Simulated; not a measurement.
# N8Mn2Re2, PBE with spin-orbit coupling: a self-consistent calculation at fixed positions

Program: an electronic-structure code (development build), plane waves with its own PAW datasets. The cell is a known structure type with other elements put in, then strained and with its atoms displaced. It was generated, and needn't be a real material.

## Input

Lengths are in Å, energies in eV and positions fractional. Keys for the starting density, mixing and convergence are left out.

```yaml
crystal:
  lattice:
    - [4.762969, 2.900564, -0.015022]
    - [4.784081, -2.935207, -0.009794]
    - [0.175801, 0.003636, -4.743679]
  atoms:
    - { symbol: "N", position: [0.123538, 0.109749, 0.205503] }
    - { symbol: "N", position: [0.870154, 0.876878, 0.800907] }
    - { symbol: Mn, position: [0.258823, 0.238891, 0.487747] }
    - { symbol: Mn, position: [0.772938, 0.740528, 0.490593] }
    - { symbol: "N", position: [0.404867, 0.902061, 0.721623] }
    - { symbol: "N", position: [0.069084, 0.644311, 0.299547] }
    - { symbol: "N", position: [0.627972, 0.085321, 0.291402] }
    - { symbol: "N", position: [0.926301, 0.370972, 0.698789] }
    - { symbol: "N", position: [0.403084, 0.406879, 0.740997] }
    - { symbol: "N", position: [0.588818, 0.604449, 0.246484] }
    - { symbol: Re, position: [0.767224, 0.234221, 0.02441] }
    - { symbol: Re, position: [0.22439, 0.760717, 0.993813] }
kpoints:
  mp_grid: { grid: [4, 4, 4], shift: [0.0, 0.5, 0.5] }
magnetization:
  noncollinear: true
  spin_orbit: true
scf:
  occupations: { method: fermi_dirac, width: 0.1262 }
hamiltonian:
  pseudopotentials: { kind: paw_fr }
  xc: pbe
basis:
  ecutwfc: 420
```

## Result

- Free energy: -32652.8643 eV per cell, -2721.0720 eV per atom (its zero depends on the PAW datasets)
- Energy extrapolated to zero smearing: -32652.6032 eV per cell
- Valence electrons: 100
- k-points at the start of the run: 32
- Spin: spinor wavefunctions, with every site's spin moment under 0.01 μB

Electrons near each atom are the smooth valence density's integral over a sphere (radii in Å: N 1.02, Mn 1.40, Re 1.40). The spheres may overlap, only waves up to 11 Å⁻¹ are summed, and the values aren't ionic charges.

| Atom | Electrons |
|---|---|
| N 1 | 4.88 |
| N 2 | 4.81 |
| Mn 3 | 15.45 |
| Mn 4 | 15.93 |
| N 5 | 4.72 |
| N 6 | 4.98 |
| N 7 | 4.94 |
| N 8 | 4.72 |
| N 9 | 4.64 |
| N 10 | 4.68 |
| Re 11 | 14.20 |
| Re 12 | 14.21 |

Long-wave Fourier components of the smooth valence density, as its integral over the cell times exp(-iG·r), in electrons:

| h k l | d, Å | Re | Im |
|---|---|---|---|
| 0 1 0 | 4.994 | 3.11 | 1.12 |
| 1 0 0 | 4.962 | 4.31 | 0.71 |
| 1 1 0 | 4.770 | -3.73 | 2.06 |
| 0 0 1 | 4.743 | -4.73 | -3.01 |
| 0 1 1 | 3.473 | 2.35 | -0.38 |
| 1 0 1 | 3.467 | 4.49 | -0.75 |
| 1 1 1 | 3.432 | 40.8 | -1.02 |
| 0 1 -1 | 3.407 | 4.24 | 1.37 |
| 1 0 -1 | 3.391 | 0.03 | 0.72 |
| 1 1 -1 | 3.299 | 40.4 | 0.16 |
| 1 -1 0 | 2.918 | 5.23 | -2.70 |
| 1 2 0 | 2.801 | -4.73 | -0.21 |
| 2 1 0 | 2.784 | -3.32 | 0.51 |
| 0 2 0 | 2.497 | -27.0 | -2.69 |

A later search on this cell and these settings reached a state 33 meV per atom lower, so the state above isn't the ground state.
